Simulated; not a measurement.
# F2Pd2, r2SCAN: a self-consistent calculation at fixed positions

Program: an electronic-structure code (development build), plane waves with its own PAW datasets. The cell is a known structure type with other elements put in, at an estimated volume. It was generated, and needn't be a real material.

## Input

Lengths are in Å, energies in eV and positions fractional. Keys for the starting density, mixing and convergence are left out.

```yaml
crystal:
  lattice:
    - [3.107915, 0.0, 0.0]
    - [0.0, 3.107915, 0.0]
    - [0.0, 0.0, 5.464579]
  atoms:
    - { symbol: F, position: [0.0, 0.0, 0.25] }
    - { symbol: F, position: [0.0, 0.0, 0.75] }
    - { symbol: Pd, position: [0.5, 0.0, 0.0] }
    - { symbol: Pd, position: [0.0, 0.5, 0.5] }
kpoints:
  mp_grid: { grid: [6, 6, 4], shift: [0.0, 0.0, 0.0] }
magnetization:
  spin_polarized: false
scf:
  occupations: { method: fermi_dirac, width: 0.0103 }
  lower_state_search: "off"
hamiltonian:
  pseudopotentials: { kind: paw }
  xc: r2scan
basis:
  ecutwfc: 500
```

## Result

- Free energy: -15586.6488 eV per cell, -3896.6622 eV per atom (its zero depends on the PAW datasets)
- Energy extrapolated to zero smearing: -15586.6483 eV per cell
- Valence electrons: 50
- k-points at the start of the run: 30
- Spin: not polarised

Electrons near each atom are the smooth valence density's integral over a sphere (radii in Å: F 0.96, Pd 1.40). The spheres may overlap, only waves up to 11 Å⁻¹ are summed, and the values aren't ionic charges.

| Atom | Electrons |
|---|---|
| F 1 | 6.79 |
| F 2 | 6.79 |
| Pd 3 | 17.37 |
| Pd 4 | 17.37 |

Long-wave Fourier components of the smooth valence density, as its integral over the cell times exp(-iG·r), in electrons:

| h k l | d, Å | Re | Im |
|---|---|---|---|
| 0 1 0 | 3.108 | 10.7 | 0.00 |
| 1 0 0 | 3.108 | 10.7 | 0.00 |
| 0 0 2 | 2.732 | 11.5 | 0.00 |
| 0 1 1 | 2.702 | 21.4 | 0.00 |
| 0 1 -1 | 2.702 | 21.4 | 0.00 |
| 1 0 1 | 2.702 | -21.4 | 0.00 |
| 1 0 -1 | 2.702 | -21.4 | 0.00 |
| 1 1 0 | 2.198 | -8.32 | 0.00 |
| 1 -1 0 | 2.198 | -8.32 | 0.00 |
| 0 1 2 | 2.052 | -8.30 | 0.00 |
| 0 1 -2 | 2.052 | -8.30 | 0.00 |
| 1 0 2 | 2.052 | -8.30 | 0.00 |
| 1 0 -2 | 2.052 | -8.30 | 0.00 |
| 1 1 2 | 1.712 | -18.0 | 0.00 |

This state isn't known to be the ground state.
